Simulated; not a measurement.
# La2Mn2Cu4, PBE with spin-orbit coupling: a self-consistent calculation at fixed positions

Program: an electronic-structure code (development build), plane waves with its own PAW datasets. The cell is a known structure type with other elements put in, at an estimated volume. It was generated, and needn't be a real material.

## Input

Lengths are in Å, energies in eV and positions fractional. Keys for the starting density, mixing and convergence are left out.

```yaml
crystal:
  lattice:
    - [4.224067, 0.0, 0.0]
    - [2.112034, -5.148413, 0.0]
    - [0.0, 0.0, -8.35499]
  atoms:
    - { symbol: La, position: [0.44029, 0.11942, 0.75] }
    - { symbol: La, position: [0.55971, 0.88058, 0.25] }
    - { symbol: Mn, position: [0.72661, 0.54678, 0.75], spin: 4.5, spin_axis: [0.12183, 0.45351, -0.88288] }
    - { symbol: Mn, position: [0.27339, 0.45322, 0.25], spin: 4.5, spin_axis: [0.12183, 0.45351, -0.88288] }
    - { symbol: Cu, position: [0.1543, 0.6914, 0.9448], spin: 1, spin_axis: [0.12183, 0.45351, -0.88288] }
    - { symbol: Cu, position: [0.8457, 0.3086, 0.4448], spin: 1, spin_axis: [0.12183, 0.45351, -0.88288] }
    - { symbol: Cu, position: [0.8457, 0.3086, 0.0552], spin: 1, spin_axis: [0.12183, 0.45351, -0.88288] }
    - { symbol: Cu, position: [0.1543, 0.6914, 0.5552], spin: 1, spin_axis: [0.12183, 0.45351, -0.88288] }
kpoints:
  mp_grid: { grid: [5, 4, 2], shift: [0.0, 0.0, 0.0] }
magnetization:
  noncollinear: true
  spin_orbit: true
scf:
  occupations: { method: cold, width: 0.2548 }
hamiltonian:
  pseudopotentials: { kind: paw_fr }
  xc: pbe
basis:
  ecutwfc: 420
```

## Result

- Free energy: -46808.9277 eV per cell, -5851.1160 eV per atom (its zero depends on the PAW datasets)
- Energy extrapolated to zero smearing: -46808.9206 eV per cell
- Valence electrons: 128
- k-points at the start of the run: 22
- Spin: spinor wavefunctions
- Total spin moment of the cell: about (2.8, 6.7, -0.5) μB

Electrons near each atom are the smooth valence density's integral over a sphere (radii in Å: La 1.40, Mn 1.40, Cu 1.40). The spheres may overlap, only waves up to 11 Å⁻¹ are summed, and the values aren't ionic charges. The spin moments are the program's own, under a smooth weight round each atom that overlaps its neighbours', so an atom can show some of a neighbour's spin and they needn't add up to the total.

| Atom | Electrons | Spin moment (x, y, z), μB |
|---|---|---|
| La 1 | 8.11 | -0.02, -0.04, 0.00 |
| La 2 | 8.11 | -0.02, -0.04, 0.00 |
| Mn 3 | 14.08 | 1.31, 3.12, -0.22 |
| Mn 4 | 14.08 | 1.31, 3.12, -0.22 |
| Cu 5 | 18.24 | 0.03, 0.07, -0.01 |
| Cu 6 | 18.24 | 0.03, 0.07, -0.01 |
| Cu 7 | 18.24 | 0.03, 0.07, -0.01 |
| Cu 8 | 18.24 | 0.03, 0.07, -0.01 |

Long-wave Fourier components of the smooth valence density, as its integral over the cell times exp(-iG·r), in electrons:

| h k l | d, Å | Re | Im |
|---|---|---|---|
| 0 1 0 | 5.148 | -38.9 | 0.00 |
| 0 1 1 | 4.383 | -19.4 | 0.00 |
| 0 1 -1 | 4.383 | 19.4 | 0.00 |
| 0 0 2 | 4.178 | 13.7 | 0.00 |
| 1 1 0 | 3.908 | 22.3 | 0.00 |
| 1 0 0 | 3.908 | 22.3 | 0.00 |
| 1 1 1 | 3.540 | 1.22 | 0.00 |
| 1 1 -1 | 3.540 | -1.22 | 0.00 |
| 1 0 1 | 3.540 | -1.22 | 0.00 |
| 1 0 -1 | 3.540 | 1.22 | 0.00 |
| 0 1 2 | 3.244 | -2.54 | 0.00 |
| 0 1 -2 | 3.244 | -2.54 | 0.00 |
| 1 1 2 | 2.854 | 34.4 | 0.00 |
| 1 1 -2 | 2.854 | 34.4 | 0.00 |

This state isn't known to be the ground state.
